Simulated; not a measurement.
# BaNd2CoO5, PBE: a self-consistent calculation at fixed positions

Program: an electronic-structure code (development build), plane waves with its own PAW datasets. The cell matches entry 2002439 of the Crystallography Open Database, at 1.030 times its volume per atom.

## Input

Lengths are in Å, energies in eV and positions fractional. Keys for the starting density, mixing and convergence are left out.

```yaml
crystal:
  lattice:
    - [-1.92318749, 3.00801069, 5.95945704]
    - [1.92318749, -3.00801069, 5.95945704]
    - [1.92318749, 3.00801069, -5.95945704]
  symmetry: { detect: false, time_reversal: true }
  atoms:
    - { symbol: Ba, position: [0.0, 0.0, 0.0] }
    - { symbol: Nd, position: [0.7031, 0.2031, 0.5], spin: 3.0 }
    - { symbol: Nd, position: [0.2969, 0.7969, 0.5], spin: 3.0 }
    - { symbol: Co, position: [0.5, 0.5, 0.0], spin: 3.0 }
    - { symbol: O, position: [0.5, 0.0, 0.5] }
    - { symbol: O, position: [0.11, 0.354, 0.756] }
    - { symbol: O, position: [0.598, 0.354, 0.244] }
    - { symbol: O, position: [0.89, 0.646, 0.244] }
    - { symbol: O, position: [0.402, 0.646, 0.756] }
kpoints:
  mp_grid: { grid: [4, 5, 6], shift: [0.0, 0.0, 0.5] }
magnetization:
  spin_polarized: true
scf:
  occupations: { method: methfessel_paxton, width: 0.0554 }
  lower_state_search: standard
hamiltonian:
  pseudopotentials: { kind: paw }
  xc: pbe
basis:
  ecutwfc: 420
```

## Result

- Free energy: -28585.5199 eV per cell, -3176.1689 eV per atom (its zero depends on the PAW datasets)
- Energy extrapolated to zero smearing: -28585.5199 eV per cell
- Valence electrons: 85
- k-points at the start of the run: 60
- Spin: collinear
- Total spin moment of the cell: about 3.2 μB

Electrons near each atom are the smooth valence density's integral over a sphere (radii in Å: Ba 1.40, Nd 1.40, Co 1.39, O 0.95). The spheres may overlap, only waves up to 11 Å⁻¹ are summed, and the values aren't ionic charges. The spin moments are the program's own, from other spheres that don't overlap.

| Atom | Electrons | Spin moment, μB |
|---|---|---|
| Ba 1 | 7.33 | 0.01 |
| Nd 2 | 11.59 | 2.88 |
| Nd 3 | 11.59 | 2.88 |
| Co 4 | 16.72 | -2.21 |
| O 5 | 5.72 | -0.17 |
| O 6 | 5.61 | -0.09 |
| O 7 | 5.61 | -0.09 |
| O 8 | 5.61 | -0.09 |
| O 9 | 5.61 | -0.09 |

Long-wave Fourier components of the smooth valence density, as its integral over the cell times exp(-iG·r), in electrons:

| h k l | d, Å | Re | Im |
|---|---|---|---|
| 1 1 -1 | 5.960 | 3.96 | 0.00 |
| 0 1 -1 | 5.371 | -20.7 | 0.00 |
| 1 0 0 | 5.371 | -20.7 | 0.00 |
| 0 1 0 | 3.660 | -11.5 | 0.00 |
| 1 0 -1 | 3.660 | -11.5 | 0.00 |
| 1 2 -2 | 3.315 | -1.63 | 0.00 |
| 2 1 -1 | 3.315 | -1.63 | 0.00 |
| 0 0 1 | 3.241 | -1.72 | -0.01 |
| 1 -1 0 | 3.241 | -1.72 | 0.01 |
| 1 -1 1 | 3.008 | 15.4 | 0.00 |
| 2 2 -2 | 2.980 | 9.66 | 0.00 |
| 1 1 0 | 2.847 | 21.0 | 0.01 |
| 1 1 -2 | 2.847 | 21.0 | -0.01 |
| 2 0 -1 | 2.847 | 21.0 | -0.01 |

This state isn't known to be the ground state. An open f shell has many self-consistent states, and a run often ends in a higher one.
